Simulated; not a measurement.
# Si3Au, PBEsol with spin-orbit coupling: a self-consistent calculation at fixed positions

Program: an electronic-structure code (development build), plane waves with its own PAW datasets. The cell is a known structure type with other elements put in, at an estimated volume. It was generated, and needn't be a real material.

## Input

Lengths are in Å, energies in eV and positions fractional. Keys for the starting density, mixing and convergence are left out.

```yaml
crystal:
  lattice:
    - [4.099925, 0.0, 0.0]
    - [0.0, 4.099925, 0.0]
    - [0.0, 0.0, 4.099925]
  atoms:
    - { symbol: Si, position: [0.0, 0.5, 0.5] }
    - { symbol: Si, position: [0.5, 0.0, 0.5] }
    - { symbol: Si, position: [0.5, 0.5, 0.0] }
    - { symbol: Au, position: [0.0, 0.0, 0.0] }
kpoints:
  mp_grid: { grid: [5, 5, 5], shift: [0.0, 0.0, 0.0] }
magnetization:
  noncollinear: true
  spin_orbit: true
scf:
  occupations: { method: fermi_dirac }
hamiltonian:
  pseudopotentials: { kind: paw_fr }
  xc: pbesol
basis:
  ecutwfc: 420
```

## Result

- Free energy: -14906.7260 eV per cell, -3726.6815 eV per atom (its zero depends on the PAW datasets)
- Energy extrapolated to zero smearing: -14906.6989 eV per cell
- Valence electrons: 31
- k-points at the start of the run: 10
- Spin: spinor wavefunctions, with every site's spin moment under 0.01 μB

Electrons near each atom are the smooth valence density's integral over a sphere (radii in Å: Si 1.40, Au 1.40). The spheres may overlap, only waves up to 11 Å⁻¹ are summed, and the values aren't ionic charges.

| Atom | Electrons |
|---|---|
| Si 1 | 3.03 |
| Si 2 | 3.03 |
| Si 3 | 3.03 |
| Au 4 | 17.85 |

Long-wave Fourier components of the smooth valence density, as its integral over the cell times exp(-iG·r), in electrons:

| h k l | d, Å | Re | Im |
|---|---|---|---|
| 0 0 1 | 4.100 | 12.5 | 0.00 |
| 0 1 0 | 4.100 | 12.5 | 0.00 |
| 1 0 0 | 4.100 | 12.5 | 0.00 |
| 0 1 1 | 2.899 | 10.4 | 0.00 |
| 0 1 -1 | 2.899 | 10.4 | 0.00 |
| 1 0 1 | 2.899 | 10.4 | 0.00 |
| 1 0 -1 | 2.899 | 10.4 | 0.00 |
| 1 1 0 | 2.899 | 10.4 | 0.00 |
| 1 -1 0 | 2.899 | 10.4 | 0.00 |
| 1 1 1 | 2.367 | 10.0 | 0.00 |
| 1 1 -1 | 2.367 | 10.0 | 0.00 |
| 1 -1 1 | 2.367 | 10.0 | 0.00 |
| 1 -1 -1 | 2.367 | 10.0 | 0.00 |
| 0 0 2 | 2.050 | 7.41 | 0.00 |

This state isn't known to be the ground state.
